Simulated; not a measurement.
# Ti2Pt4Si6, PBE: a self-consistent calculation at fixed positions

Program: an electronic-structure code (development build), plane waves with its own PAW datasets. The cell is a known structure type with other elements put in, then strained and with its atoms displaced. It was generated, and needn't be a real material.

## Input

Lengths are in Å, energies in eV and positions fractional. Keys for the starting density, mixing and convergence are left out.

```yaml
crystal:
  lattice:
    - [3.54206, 0.011321, -0.02868]
    - [0.029733, 9.332936, -0.047275]
    - [-0.045128, -0.028323, 5.609333]
  atoms:
    - { symbol: Ti, position: [0.990439, 0.602059, 0.001081] }
    - { symbol: Ti, position: [0.002254, 0.397141, 0.502161] }
    - { symbol: Pt, position: [0.50295, 0.032279, 0.0064] }
    - { symbol: Pt, position: [0.514014, 0.965996, 0.499271] }
    - { symbol: Pt, position: [0.003127, 0.284759, 0.00084] }
    - { symbol: Pt, position: [0.000621, 0.71051, 0.50258] }
    - { symbol: Si, position: [0.503394, 0.225002, 0.677654] }
    - { symbol: Si, position: [0.49335, 0.777025, 0.175714] }
    - { symbol: Si, position: [0.5008, 0.43157, 0.167699] }
    - { symbol: Si, position: [0.49474, 0.565243, 0.680856] }
    - { symbol: Si, position: [0.004407, 0.131737, 0.338181] }
    - { symbol: Si, position: [0.985903, 0.869284, 0.846745] }
kpoints:
  mp_grid: { grid: [5, 2, 3], shift: [0.5, 0.5, 0.5] }
magnetization:
  spin_polarized: false
scf:
  occupations: { method: fermi_dirac }
  lower_state_search: "off"
hamiltonian:
  pseudopotentials: { kind: paw }
  xc: pbe
basis:
  ecutwfc: 420
```

## Result

- Free energy: -58913.8195 eV per cell, -4909.4850 eV per atom (its zero depends on the PAW datasets)
- Energy extrapolated to zero smearing: -58913.7297 eV per cell
- Valence electrons: 120
- k-points at the start of the run: 15
- Spin: not polarised

Electrons near each atom are the smooth valence density's integral over a sphere (radii in Å: Ti 1.40, Pt 1.40, Si 1.40). The spheres may overlap, only waves up to 11 Å⁻¹ are summed, and the values aren't ionic charges.

| Atom | Electrons |
|---|---|
| Ti 1 | 11.20 |
| Ti 2 | 11.17 |
| Pt 3 | 17.13 |
| Pt 4 | 17.10 |
| Pt 5 | 17.26 |
| Pt 6 | 17.20 |
| Si 7 | 3.51 |
| Si 8 | 3.54 |
| Si 9 | 3.66 |
| Si 10 | 3.67 |
| Si 11 | 3.59 |
| Si 12 | 3.57 |

Long-wave Fourier components of the smooth valence density, as its integral over the cell times exp(-iG·r), in electrons:

| h k l | d, Å | Re | Im |
|---|---|---|---|
| 0 1 0 | 9.332 | 6.80 | -0.06 |
| 0 0 1 | 5.609 | 0.33 | -0.41 |
| 0 1 -1 | 4.829 | 1.06 | -18.7 |
| 0 1 1 | 4.786 | -0.35 | -20.5 |
| 0 2 0 | 4.666 | 4.29 | -0.34 |
| 0 2 -1 | 3.605 | -0.31 | -11.0 |
| 0 2 1 | 3.570 | 0.10 | -12.1 |
| 1 0 0 | 3.542 | 13.4 | 1.43 |
| 1 1 0 | 3.318 | -37.9 | 0.88 |
| 1 -1 0 | 3.304 | -36.3 | 1.31 |
| 0 3 0 | 3.111 | 34.4 | 1.02 |
| 1 0 -1 | 3.017 | 0.02 | -0.89 |
| 1 0 1 | 2.973 | -0.18 | 0.28 |
| 1 1 -1 | 2.879 | 2.29 | -8.70 |

This state isn't known to be the ground state.
